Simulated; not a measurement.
# P2Li6, PBE: a self-consistent calculation at fixed positions

Program: an electronic-structure code (development build), plane waves with its own PAW datasets. The cell is strained, with displaced atoms. It was generated, and needn't be a real material.

## Input

Lengths are in Å, energies in eV and positions fractional. Keys for the starting density, mixing and convergence are left out.

```yaml
crystal:
  lattice:
    - [2.110986, 3.677665, 0.001018]
    - [-2.116638, 3.680929, 0.030095]
    - [-0.051682, 0.031928, 7.581873]
  atoms:
    - { symbol: P, position: [0.325181, 0.299533, 0.225415] }
    - { symbol: P, position: [0.653314, 0.703172, 0.772956] }
    - { symbol: Li, position: [0.034344, 0.967839, 0.278521] }
    - { symbol: Li, position: [0.009117, 0.019908, 0.768205] }
    - { symbol: Li, position: [0.342928, 0.320232, 0.574835] }
    - { symbol: Li, position: [0.712423, 0.656473, 0.071279] }
    - { symbol: Li, position: [0.319652, 0.355397, 0.891959] }
    - { symbol: Li, position: [0.657406, 0.677307, 0.408312] }
kpoints:
  mp_grid: { grid: [5, 5, 3], shift: [0.0, 0.5, 0.5] }
magnetization:
  spin_polarized: false
scf:
  occupations: { method: fermi_dirac, width: 0.0191 }
  lower_state_search: "off"
hamiltonian:
  pseudopotentials: { kind: paw }
  xc: pbe
basis:
  ecutwfc: 420
```

## Result

- Free energy: -2744.7221 eV per cell, -343.0903 eV per atom (its zero depends on the PAW datasets)
- Energy extrapolated to zero smearing: -2744.7221 eV per cell
- Valence electrons: 28
- k-points at the start of the run: 38
- Spin: not polarised

Electrons near each atom are the smooth valence density's integral over a sphere (radii in Å: P 1.39, Li 1.40). The spheres may overlap, only waves up to 11 Å⁻¹ are summed, and the values aren't ionic charges.

| Atom | Electrons |
|---|---|
| P 1 | 4.49 |
| P 2 | 4.55 |
| Li 3 | 2.95 |
| Li 4 | 2.98 |
| Li 5 | 2.68 |
| Li 6 | 2.96 |
| Li 7 | 2.92 |
| Li 8 | 2.71 |

Long-wave Fourier components of the smooth valence density, as its integral over the cell times exp(-iG·r), in electrons:

| h k l | d, Å | Re | Im |
|---|---|---|---|
| 0 0 1 | 7.581 | 1.04 | 0.29 |
| 0 0 2 | 3.791 | -5.68 | 1.83 |
| 1 1 0 | 3.679 | -4.02 | -0.33 |
| 0 1 0 | 3.668 | -1.76 | 0.26 |
| 1 0 0 | 3.663 | -2.33 | -0.61 |
| 0 1 1 | 3.323 | -1.01 | 0.16 |
| 1 1 1 | 3.321 | -0.45 | 0.21 |
| 1 0 -1 | 3.308 | 0.91 | 0.90 |
| 1 1 -1 | 3.299 | -0.95 | -0.35 |
| 1 0 1 | 3.288 | -0.17 | 0.01 |
| 0 1 -1 | 3.281 | -0.61 | 0.39 |
| 0 1 2 | 2.657 | -5.18 | 0.77 |
| 1 1 2 | 2.651 | -2.82 | 1.34 |
| 1 0 -2 | 2.644 | -3.33 | 0.57 |

This state isn't known to be the ground state.
